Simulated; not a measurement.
# ScF6, revPBE0: a self-consistent calculation at fixed positions

Program: an electronic-structure code (development build), plane waves with its own PAW datasets. The system is an isolated atom, molecule or cluster in a periodic box.

## Input

Lengths are in Å, energies in eV and positions fractional. Keys for the starting density, mixing and convergence are left out.

```yaml
crystal:
  lattice:
    - [12.962316, 0.0, 0.0]
    - [0.0, 12.962316, 0.0]
    - [0.0, 0.0, 12.962316]
  atoms:
    - { symbol: Sc, position: [0.5, 0.5, 0.5] }
    - { symbol: F, position: [0.6587122, 0.5, 0.5] }
    - { symbol: F, position: [0.5, 0.6587122, 0.5] }
    - { symbol: F, position: [0.3412878, 0.5, 0.5] }
    - { symbol: F, position: [0.5, 0.3412878, 0.5] }
    - { symbol: F, position: [0.5, 0.5, 0.6587122] }
    - { symbol: F, position: [0.5, 0.5, 0.3412878] }
kpoints:
  mp_grid: { grid: [1, 1, 1], shift: [0, 0, 0] }
magnetization:
  spin_polarized: false
scf:
  occupations: { method: fermi_dirac, width: 0.0281 }
hamiltonian:
  pseudopotentials: { kind: paw }
  xc: revpbe0
total_charge: -1
basis:
  ecutwfc: 420
```

## Result

- Free energy: -6996.6014 eV per cell, -999.5145 eV per atom (its zero depends on the PAW datasets)
- Valence electrons: 54
- Spin: not polarised

Electrons near each atom are the smooth valence density's integral over a sphere (radii in Å: Sc 1.40, F 0.96). The spheres may overlap, only waves up to 11 Å⁻¹ are summed, and the values aren't ionic charges.

| Atom | Electrons |
|---|---|
| Sc 1 | 9.84 |
| F 2 | 6.59 |
| F 3 | 6.59 |
| F 4 | 6.59 |
| F 5 | 6.59 |
| F 6 | 6.59 |
| F 7 | 6.59 |

Long-wave Fourier components of the smooth valence density, as its integral over the cell times exp(-iG·r), in electrons:

| h k l | d, Å | Re | Im |
|---|---|---|---|
| 0 0 1 | 12.962 | -46.3 | 0.00 |
| 0 1 0 | 12.962 | -46.3 | 0.00 |
| 1 0 0 | 12.962 | -46.3 | 0.00 |
| 0 1 1 | 9.166 | 38.9 | 0.00 |
| 0 1 -1 | 9.166 | 38.9 | 0.00 |
| 1 0 1 | 9.166 | 38.9 | 0.00 |
| 1 0 -1 | 9.166 | 38.9 | 0.00 |
| 1 1 0 | 9.166 | 38.9 | 0.00 |
| 1 -1 0 | 9.166 | 38.9 | 0.00 |
| 1 1 1 | 7.484 | -31.7 | 0.00 |
| 1 1 -1 | 7.484 | -31.7 | 0.00 |
| 1 -1 1 | 7.484 | -31.7 | 0.00 |
| 1 -1 -1 | 7.484 | -31.7 | 0.00 |
| 0 0 2 | 6.481 | 30.6 | 0.00 |

This state isn't known to be the ground state.
